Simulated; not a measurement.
# ZnNiCu2, a composed functional: a self-consistent calculation at fixed positions

Program: an electronic-structure code (development build), plane waves with its own PAW datasets. The cell is strained, with displaced atoms. It was generated, and needn't be a real material.

## Input

Lengths are in Å, energies in eV and positions fractional. Keys for the starting density, mixing and convergence are left out.

```yaml
crystal:
  lattice:
    - [3.690097, -0.023488, 0.002909]
    - [-0.023488, 3.709448, -0.012389]
    - [0.002909, -0.012389, 3.659687]
  atoms:
    - { symbol: Zn, position: [0.516529, 0.529894, 0.037558], spin: 0.0 }
    - { symbol: Ni, position: [0.944954, 0.03079, 0.964414], spin: 2.0 }
    - { symbol: Cu, position: [0.005155, 0.546203, 0.471297], spin: 1.0 }
    - { symbol: Cu, position: [0.476869, 0.993275, 0.524719], spin: 1.0 }
kpoints:
  mp_grid: { grid: [3, 3, 3], shift: [0, 0, 0] }
magnetization:
  spin_polarized: true
scf:
  occupations: { method: fermi_dirac }
hamiltonian:
  pseudopotentials: { kind: paw }
  xc:
    exchange: pbe
    correlation: pbe
    exx: { coeff: 0.157, omega: 0.252 }
basis:
  ecutwfc: 420
```

## Result

The hybrid ran on the mesh above. Its free energy and density were then corrected to a 5×5×5 mesh, by adding the change that a PBE run showed between the two meshes.

- Free energy: -22406.3292 eV per cell, -5601.5823 eV per atom (its zero depends on the PAW datasets)
- Valence electrons: 68
- k-points at the start of the run: 14
- Spin: collinear, with every site's spin moment under 0.01 μB

Electrons near each atom are the smooth valence density's integral over a sphere (radii in Å: Zn 1.40, Ni 1.38, Cu 1.40). The spheres may overlap, only waves up to 11 Å⁻¹ are summed, and the values aren't ionic charges.

| Atom | Electrons |
|---|---|
| Zn 1 | 11.54 |
| Ni 2 | 17.75 |
| Cu 3 | 18.77 |
| Cu 4 | 18.77 |

Long-wave Fourier components of the smooth valence density, as the integral over the cell of the density times exp(-iG·r), in electrons:

| h k l | d, Å | Re | Im |
|---|---|---|---|
| 0 1 0 | 3.709 | 6.12 | 4.11 |
| 1 0 0 | 3.690 | 4.90 | 3.24 |
| 0 0 1 | 3.660 | -7.58 | 0.72 |
| 1 -1 0 | 2.633 | -8.12 | 2.33 |
| 0 1 -1 | 2.614 | 2.60 | -14.4 |
| 1 0 1 | 2.600 | 3.47 | 7.28 |
| 1 1 0 | 2.599 | -6.30 | 1.47 |
| 1 0 -1 | 2.596 | 4.55 | 7.43 |
| 0 1 1 | 2.596 | 5.56 | 3.62 |
| 1 -1 1 | 2.143 | 37.5 | 11.1 |
| 1 -1 -1 | 2.131 | 40.3 | 9.51 |
| 1 1 -1 | 2.123 | 39.3 | -2.88 |
| 1 1 1 | 2.116 | 39.6 | -0.62 |
| 0 2 0 | 1.855 | 34.3 | -10.9 |

This state isn't known to be the ground state.
